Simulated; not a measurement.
# La2Br3, a composed functional: a self-consistent calculation at fixed positions

Program: an electronic-structure code (development build), plane waves with its own PAW datasets. The cell is a known structure type with other elements put in, at an estimated volume, with no exact symmetry. It was generated, and needn't be a real material.

## Input

Lengths are in Å, energies in eV and positions fractional. Keys for the starting density, mixing and convergence are left out.

```yaml
crystal:
  lattice:
    - [4.83475298, 0.00297646, -0.00460942]
    - [-2.41479863, 4.17523673, -0.00256748]
    - [-0.00717888, -0.00876145, 7.53706233]
  atoms:
    - { symbol: La, position: [0.337974, 0.65214, 0.250896] }
    - { symbol: La, position: [0.684533, 0.33415, 0.751175] }
    - { symbol: Br, position: [0.249029, 0.257023, 0.997444] }
    - { symbol: Br, position: [0.738492, 0.98728, 0.003128] }
    - { symbol: Br, position: [0.985507, 0.741046, 0.999814] }
kpoints:
  mp_grid: { grid: [4, 4, 3], shift: [0.5, 0.0, 0.5] }
magnetization:
  spin_polarized: false
scf:
  occupations: { method: fermi_dirac }
  lower_state_search: "off"
hamiltonian:
  pseudopotentials: { kind: paw }
  xc: { exchange: { rpbe: 0.54, slater: 0.46 }, correlation: pbe }
basis:
  ecutwfc: 420
```

## Result

- Free energy: -20463.5041 eV per cell, -4092.7008 eV per atom (its zero depends on the PAW datasets)
- Energy extrapolated to zero smearing: -20463.4109 eV per cell
- Valence electrons: 43
- k-points at the start of the run: 24
- Spin: not polarised

Electrons near each atom are the smooth valence density's integral over a sphere (radii in Å: La 1.40, Br 1.40). The spheres may overlap, only waves up to 11 Å⁻¹ are summed, and the values aren't ionic charges.

| Atom | Electrons |
|---|---|
| La 1 | 8.43 |
| La 2 | 8.43 |
| Br 3 | 7.08 |
| Br 4 | 7.20 |
| Br 5 | 7.16 |

Long-wave Fourier components of the smooth valence density, as its integral over the cell times exp(-iG·r), in electrons:

| h k l | d, Å | Re | Im |
|---|---|---|---|
| 0 0 1 | 7.537 | 18.2 | -0.01 |
| 1 0 0 | 4.187 | -1.74 | 0.79 |
| 1 -1 0 | 4.182 | -1.60 | 0.92 |
| 0 1 0 | 4.177 | -2.86 | 0.05 |
| 0 0 2 | 3.768 | 0.81 | 0.13 |
| 1 0 -1 | 3.664 | 12.6 | -0.30 |
| 1 -1 -1 | 3.658 | -5.65 | 1.15 |
| 0 1 -1 | 3.657 | -5.91 | -0.08 |
| 1 -1 1 | 3.656 | 13.0 | -0.85 |
| 1 0 1 | 3.656 | -6.06 | 1.08 |
| 0 1 1 | 3.650 | 12.1 | 0.52 |
| 1 0 -2 | 2.805 | 5.60 | -0.05 |
| 0 1 -2 | 2.801 | 5.70 | 0.50 |
| 1 -1 -2 | 2.800 | 5.68 | -0.29 |

This state isn't known to be the ground state.
